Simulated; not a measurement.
# Sr2Ti2O6, r2SCAN: a self-consistent calculation at fixed positions

Program: an electronic-structure code (development build), plane waves with its own PAW datasets. The cell matches entry 1512124 of the Crystallography Open Database, at 0.978 times its volume per atom.

## Input

Lengths are in Å, energies in eV and positions fractional. Keys for the starting density, mixing and convergence are left out.

```yaml
crystal:
  lattice:
    - [3.87072688, 0.0, 3.87072688]
    - [0.0, 3.87072688, 0.0]
    - [3.87072688, 0.0, -3.87072688]
  atoms:
    - { symbol: Sr, position: [0.0, 0.5, 0.5] }
    - { symbol: Sr, position: [0.5, 0.5, 0.0] }
    - { symbol: Ti, position: [0.0, 0.0, 0.0] }
    - { symbol: Ti, position: [0.5, 0.0, 0.5] }
    - { symbol: O, position: [0.25, 0.0, 0.25] }
    - { symbol: O, position: [0.75, 0.0, 0.75] }
    - { symbol: O, position: [0.0, 0.5, 0.0] }
    - { symbol: O, position: [0.5, 0.5, 0.5] }
    - { symbol: O, position: [0.25, 0.0, 0.75] }
    - { symbol: O, position: [0.75, 0.0, 0.25] }
kpoints:
  mp_grid: { grid: [4, 5, 4], shift: [0.5, 0.5, 0.5] }
magnetization:
  spin_polarized: true
scf:
  occupations: { method: fermi_dirac }
hamiltonian:
  pseudopotentials: { kind: paw }
  xc: r2scan
basis:
  ecutwfc: 500
```

## Result

- Free energy: -15549.3931 eV per cell, -1554.9393 eV per atom (its zero depends on the PAW datasets)
- Energy extrapolated to zero smearing: -15549.3931 eV per cell
- Valence electrons: 80
- k-points at the start of the run: 9
- Spin: collinear, with every site's spin moment under 0.01 μB

Electrons near each atom are the smooth valence density's integral over a sphere (radii in Å: Sr 1.40, Ti 1.40, O 0.95). The spheres may overlap, only waves up to 11 Å⁻¹ are summed, and the values aren't ionic charges.

| Atom | Electrons |
|---|---|
| Sr 1 | 8.08 |
| Sr 2 | 8.08 |
| Ti 3 | 12.20 |
| Ti 4 | 12.20 |
| O 5 | 5.80 |
| O 6 | 5.80 |
| O 7 | 5.80 |
| O 8 | 5.80 |
| O 9 | 5.80 |
| O 10 | 5.80 |

Long-wave Fourier components of the smooth valence density, as its integral over the cell times exp(-iG·r), in electrons:

| h k l | d, Å | Re | Im |
|---|---|---|---|
| 0 1 0 | 3.871 | 15.2 | 0.00 |
| 1 0 1 | 3.871 | 15.2 | 0.00 |
| 1 0 -1 | 3.871 | 15.2 | 0.00 |
| 0 0 2 | 2.737 | 12.9 | 0.00 |
| 1 1 1 | 2.737 | 12.9 | 0.00 |
| 1 1 -1 | 2.737 | 12.9 | 0.00 |
| 1 -1 1 | 2.737 | 12.9 | 0.00 |
| 1 -1 -1 | 2.737 | 12.9 | 0.00 |
| 2 0 0 | 2.737 | 12.9 | 0.00 |
| 0 1 2 | 2.235 | -16.2 | 0.00 |
| 0 1 -2 | 2.235 | -16.2 | 0.00 |
| 2 1 0 | 2.235 | -16.2 | 0.00 |
| 2 -1 0 | 2.235 | -16.2 | 0.00 |
| 0 2 0 | 1.935 | 30.9 | 0.00 |

This state isn't known to be the ground state.
